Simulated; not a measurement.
# F8H2K4, r2SCAN: a self-consistent calculation at fixed positions

Program: an electronic-structure code (development build), plane waves with its own PAW datasets. The cell is a known structure type with other elements put in, at an estimated volume, with no exact symmetry. It was generated, and needn't be a real material.

## Input

Lengths are in Å, energies in eV and positions fractional. Keys for the starting density, mixing and convergence are left out.

```yaml
crystal:
  lattice:
    - [0.00898818, 6.02704848, -0.05778696]
    - [6.169571, -3.00440316, -0.03385798]
    - [3.36700853, 0.06921134, -7.03463111]
  atoms:
    - { symbol: F, position: [0.29477, 0.64619, 0.619282] }
    - { symbol: F, position: [0.649932, 0.355726, 0.35937] }
    - { symbol: H, position: [0.171655, 0.339447, 0.770157] }
    - { symbol: H, position: [0.822193, 0.620521, 0.216346] }
    - { symbol: F, position: [0.114159, 0.16555, 0.639829] }
    - { symbol: F, position: [0.901814, 0.814741, 0.370253] }
    - { symbol: F, position: [0.407416, 0.30932, 0.901326] }
    - { symbol: F, position: [0.127665, 0.750757, 0.049468] }
    - { symbol: F, position: [0.654851, 0.691257, 0.114157] }
    - { symbol: F, position: [0.889006, 0.239595, 0.977919] }
    - { symbol: K, position: [0.805818, 0.680599, 0.726157] }
    - { symbol: K, position: [0.162121, 0.303147, 0.261316] }
    - { symbol: K, position: [0.544462, 0.020077, 0.783317] }
    - { symbol: K, position: [0.461426, 0.972897, 0.250238] }
kpoints:
  mp_grid: { grid: [4, 3, 3], shift: [0.0, 0.0, 0.5] }
magnetization:
  spin_polarized: false
scf:
  occupations: { method: fermi_dirac }
  lower_state_search: "off"
hamiltonian:
  pseudopotentials: { kind: paw }
  xc: r2scan
basis:
  ecutwfc: 500
```

## Result

- Free energy: -12680.4130 eV per cell, -905.7438 eV per atom (its zero depends on the PAW datasets)
- Energy extrapolated to zero smearing: -12680.1146 eV per cell
- Valence electrons: 94
- k-points at the start of the run: 19
- Spin: not polarised

Electrons near each atom are the smooth valence density's integral over a sphere (radii in Å: F 0.96, H 0.66, K 1.40). The spheres may overlap, only waves up to 11 Å⁻¹ are summed, and the values aren't ionic charges.

| Atom | Electrons |
|---|---|
| F 1 | 6.58 |
| F 2 | 6.59 |
| H 3 | 0.27 |
| H 4 | 0.37 |
| F 5 | 6.58 |
| F 6 | 6.57 |
| F 7 | 6.59 |
| F 8 | 6.57 |
| F 9 | 6.59 |
| F 10 | 6.56 |
| K 11 | 7.84 |
| K 12 | 7.80 |
| K 13 | 7.80 |
| K 14 | 7.81 |

Long-wave Fourier components of the smooth valence density, as its integral over the cell times exp(-iG·r), in electrons:

| h k l | d, Å | Re | Im |
|---|---|---|---|
| 0 0 1 | 6.999 | 5.77 | -2.21 |
| 0 1 1 | 5.750 | 1.99 | -1.76 |
| 0 1 0 | 5.542 | 1.46 | 0.36 |
| 1 -1 0 | 5.307 | 5.38 | -3.05 |
| 1 0 0 | 5.282 | -1.77 | 0.61 |
| 1 0 1 | 4.767 | 0.69 | 1.30 |
| 1 -1 -1 | 4.691 | -1.31 | 0.46 |
| 1 -1 1 | 3.881 | -8.95 | 0.54 |
| 1 0 -1 | 3.821 | -6.45 | 2.73 |
| 0 1 2 | 3.814 | 10.6 | 2.69 |
| 0 1 -1 | 3.634 | -2.18 | -2.73 |
| 0 0 2 | 3.500 | -11.8 | -0.71 |
| 1 1 1 | 3.396 | -4.60 | -0.36 |
| 1 -2 -1 | 3.381 | -8.48 | -2.99 |

This state isn't known to be the ground state.
